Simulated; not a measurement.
# ScNi2Sn, a composed functional: a self-consistent calculation at fixed positions

Program: an electronic-structure code (development build), plane waves with its own PAW datasets. The cell is a known structure type with other elements put in, at an estimated volume. It was generated, and needn't be a real material.

## Input

Lengths are in Å, energies in eV and positions fractional. Keys for the starting density, mixing and convergence are left out.

```yaml
crystal:
  lattice:
    - [0.0, 3.118521, 3.118521]
    - [3.118521, 0.0, 3.118521]
    - [3.118521, 3.118521, 0.0]
  atoms:
    - { symbol: Sc, position: [0.5, 0.5, 0.5] }
    - { symbol: Ni, position: [0.25, 0.25, 0.25] }
    - { symbol: Ni, position: [0.75, 0.75, 0.75] }
    - { symbol: Sn, position: [0.0, 0.0, 0.0] }
kpoints:
  mp_grid: { grid: [5, 5, 5], shift: [0.0, 0.0, 0.0] }
magnetization:
  spin_polarized: false
scf:
  occupations: { method: fermi_dirac }
  lower_state_search: "off"
hamiltonian:
  pseudopotentials: { kind: paw }
  xc:
    exchange: { pbe: { weight: 1.0, kappa: 1.014, mu: 0.2234 } }
    correlation: pbe
basis:
  ecutwfc: 420
```

## Result

- Free energy: -19858.7233 eV per cell, -4964.6808 eV per atom (its zero depends on the PAW datasets)
- Energy extrapolated to zero smearing: -19858.6754 eV per cell
- Valence electrons: 61
- k-points at the start of the run: 10
- Spin: not polarised

Electrons near each atom are the smooth valence density's integral over a sphere (radii in Å: Sc 1.40, Ni 1.38, Sn 1.40). The spheres may overlap, only waves up to 11 Å⁻¹ are summed, and the values aren't ionic charges.

| Atom | Electrons |
|---|---|
| Sc 1 | 9.67 |
| Ni 2 | 17.73 |
| Ni 3 | 17.73 |
| Sn 4 | 12.39 |

Long-wave Fourier components of the smooth valence density, as its integral over the cell times exp(-iG·r), in electrons:

| h k l | d, Å | Re | Im |
|---|---|---|---|
| 0 0 1 | 3.601 | 2.10 | 0.00 |
| 0 1 0 | 3.601 | 2.10 | 0.00 |
| 1 0 0 | 3.601 | 2.10 | 0.00 |
| 1 1 1 | 3.601 | 2.10 | 0.00 |
| 0 1 1 | 3.119 | -12.8 | 0.00 |
| 1 0 1 | 3.119 | -12.8 | 0.00 |
| 1 1 0 | 3.119 | -12.8 | 0.00 |
| 0 1 -1 | 2.205 | 33.1 | 0.00 |
| 1 0 -1 | 2.205 | 33.1 | 0.00 |
| 1 1 2 | 2.205 | 33.1 | 0.00 |
| 1 2 1 | 2.205 | 33.1 | 0.00 |
| 1 -1 0 | 2.205 | 33.1 | 0.00 |
| 2 1 1 | 2.205 | 33.1 | 0.00 |
| 0 1 2 | 1.881 | 1.06 | 0.00 |

This state isn't known to be the ground state.
